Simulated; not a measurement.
# Ge4SrBa3Pt4, PBE: a self-consistent calculation at fixed positions

Program: an electronic-structure code (development build), plane waves with its own PAW datasets. The cell is a crystal's, with a point defect. It was generated, and needn't be a real material.

## Input

Lengths are in Å, energies in eV and positions fractional. Keys for the starting density, mixing and convergence are left out.

```yaml
crystal:
  lattice:
    - [6.890084, -0.029392, 0.033651]
    - [-0.029392, 6.895486, -0.023219]
    - [0.033651, -0.023219, 6.782081]
  atoms:
    - { symbol: Ge, position: [0.871308, 0.802043, 0.805487] }
    - { symbol: Ge, position: [0.634972, 0.157201, 0.307877] }
    - { symbol: Ge, position: [0.353602, 0.67039, 0.175708] }
    - { symbol: Ge, position: [0.152615, 0.339857, 0.622477] }
    - { symbol: Sr, position: [0.121817, 0.138244, 0.136874] }
    - { symbol: Ba, position: [0.346233, 0.858861, 0.620884] }
    - { symbol: Ba, position: [0.661546, 0.368253, 0.871111] }
    - { symbol: Ba, position: [0.837964, 0.623255, 0.384833] }
    - { symbol: Pt, position: [0.39028, 0.429967, 0.379727] }
    - { symbol: Pt, position: [0.103456, 0.608733, 0.913402] }
    - { symbol: Pt, position: [0.893182, 0.080534, 0.563022] }
    - { symbol: Pt, position: [0.601705, 0.92466, 0.050444] }
kpoints:
  mp_grid: { grid: [3, 3, 3], shift: [0.0, 0.0, 0.0] }
magnetization:
  spin_polarized: false
scf:
  occupations: { method: fermi_dirac }
  lower_state_search: "off"
hamiltonian:
  pseudopotentials: { kind: paw }
  xc: pbe
basis:
  ecutwfc: 420
```

## Result

- Free energy: -88673.8960 eV per cell, -7389.4913 eV per atom (its zero depends on the PAW datasets)
- Energy extrapolated to zero smearing: -88673.8337 eV per cell
- Valence electrons: 168
- k-points at the start of the run: 14
- Spin: not polarised

Electrons near each atom are the smooth valence density's integral over a sphere (radii in Å: Ge 1.40, Sr 1.40, Ba 1.40, Pt 1.40). The spheres may overlap, only waves up to 11 Å⁻¹ are summed, and the values aren't ionic charges.

| Atom | Electrons |
|---|---|
| Ge 1 | 13.29 |
| Ge 2 | 13.07 |
| Ge 3 | 13.33 |
| Ge 4 | 12.98 |
| Sr 5 | 7.99 |
| Ba 6 | 7.39 |
| Ba 7 | 7.38 |
| Ba 8 | 7.39 |
| Pt 9 | 17.24 |
| Pt 10 | 17.12 |
| Pt 11 | 17.01 |
| Pt 12 | 17.00 |

Long-wave Fourier components of the smooth valence density, as its integral over the cell times exp(-iG·r), in electrons:

| h k l | d, Å | Re | Im |
|---|---|---|---|
| 0 1 0 | 6.895 | -1.07 | 4.25 |
| 1 0 0 | 6.890 | 1.52 | -0.98 |
| 0 0 1 | 6.782 | -1.87 | -4.36 |
| 1 -1 0 | 4.894 | -2.25 | 33.4 |
| 1 0 1 | 4.857 | -9.53 | 39.4 |
| 1 1 0 | 4.853 | 1.71 | 36.6 |
| 0 1 -1 | 4.851 | 11.0 | 29.9 |
| 0 1 1 | 4.819 | -7.02 | 32.8 |
| 1 0 -1 | 4.810 | -0.62 | -35.6 |
| 1 -1 1 | 3.991 | -15.9 | -0.83 |
| 1 1 1 | 3.951 | -15.8 | -11.6 |
| 1 -1 -1 | 3.947 | -30.5 | -10.5 |
| 1 1 -1 | 3.943 | -15.3 | 14.7 |
| 0 2 0 | 3.448 | -0.57 | -6.68 |

This state isn't known to be the ground state.
